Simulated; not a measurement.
# Ge4N4O2, PBE: a self-consistent calculation at fixed positions

Program: an electronic-structure code (development build), plane waves with its own PAW datasets. The cell matches entry 1001224 of the Crystallography Open Database, at 1.038 times its volume per atom.

## Input

Lengths are in Å, energies in eV and positions fractional. Keys for the starting density, mixing and convergence are left out.

```yaml
crystal:
  lattice:
    - [4.713415, 2.912984, 0.0]
    - [4.713415, -2.912984, 0.0]
    - [0.0, 0.0, -5.167952]
  atoms:
    - { symbol: Ge, position: [0.322, 0.024, 0.679] }
    - { symbol: Ge, position: [0.678, 0.976, 0.179] }
    - { symbol: Ge, position: [0.976, 0.678, 0.679] }
    - { symbol: Ge, position: [0.024, 0.322, 0.179] }
    - { symbol: "N", position: [0.341, 0.069, 0.334] }
    - { symbol: "N", position: [0.659, 0.931, 0.834] }
    - { symbol: "N", position: [0.931, 0.659, 0.334] }
    - { symbol: "N", position: [0.069, 0.341, 0.834] }
    - { symbol: O, position: [0.246, 0.754, 0.77] }
    - { symbol: O, position: [0.754, 0.246, 0.27] }
kpoints:
  mp_grid: { grid: [4, 4, 4], shift: [0.5, 0.5, 0.5] }
magnetization:
  spin_polarized: false
scf:
  occupations: { method: fermi_dirac, width: 0.0115 }
  lower_state_search: "off"
hamiltonian:
  pseudopotentials: { kind: paw }
  xc: pbe
basis:
  ecutwfc: 420
```

## Result

- Free energy: -19850.8130 eV per cell, -1985.0813 eV per atom (its zero depends on the PAW datasets)
- Energy extrapolated to zero smearing: -19850.8130 eV per cell
- Valence electrons: 88
- k-points at the start of the run: 12
- Spin: not polarised

Electrons near each atom are the smooth valence density's integral over a sphere (radii in Å: Ge 1.40, N 1.02, O 0.95). The spheres may overlap, only waves up to 11 Å⁻¹ are summed, and the values aren't ionic charges.

| Atom | Electrons |
|---|---|
| Ge 1 | 14.32 |
| Ge 2 | 14.32 |
| Ge 3 | 14.32 |
| Ge 4 | 14.32 |
| N 5 | 5.11 |
| N 6 | 5.11 |
| N 7 | 5.11 |
| N 8 | 5.11 |
| O 9 | 5.77 |
| O 10 | 5.77 |

Long-wave Fourier components of the smooth valence density, as its integral over the cell times exp(-iG·r), in electrons:

| h k l | d, Å | Re | Im |
|---|---|---|---|
| 0 1 0 | 4.956 | 16.3 | 0.00 |
| 1 0 0 | 4.956 | 16.3 | 0.00 |
| 1 1 0 | 4.713 | -29.9 | 0.00 |
| 0 1 1 | 3.577 | -20.8 | -7.10 |
| 0 1 -1 | 3.577 | 20.8 | -7.10 |
| 1 0 1 | 3.577 | 20.8 | 7.10 |
| 1 0 -1 | 3.577 | -20.8 | 7.10 |
| 1 -1 0 | 2.913 | -21.8 | 0.00 |
| 1 2 0 | 2.766 | -27.7 | 0.00 |
| 2 1 0 | 2.766 | -27.7 | 0.00 |
| 0 0 2 | 2.584 | -35.9 | -14.4 |
| 1 -1 1 | 2.538 | 20.0 | 20.3 |
| 1 -1 -1 | 2.538 | -20.0 | 20.3 |
| 0 2 0 | 2.478 | -0.79 | 0.00 |

This state isn't known to be the ground state.
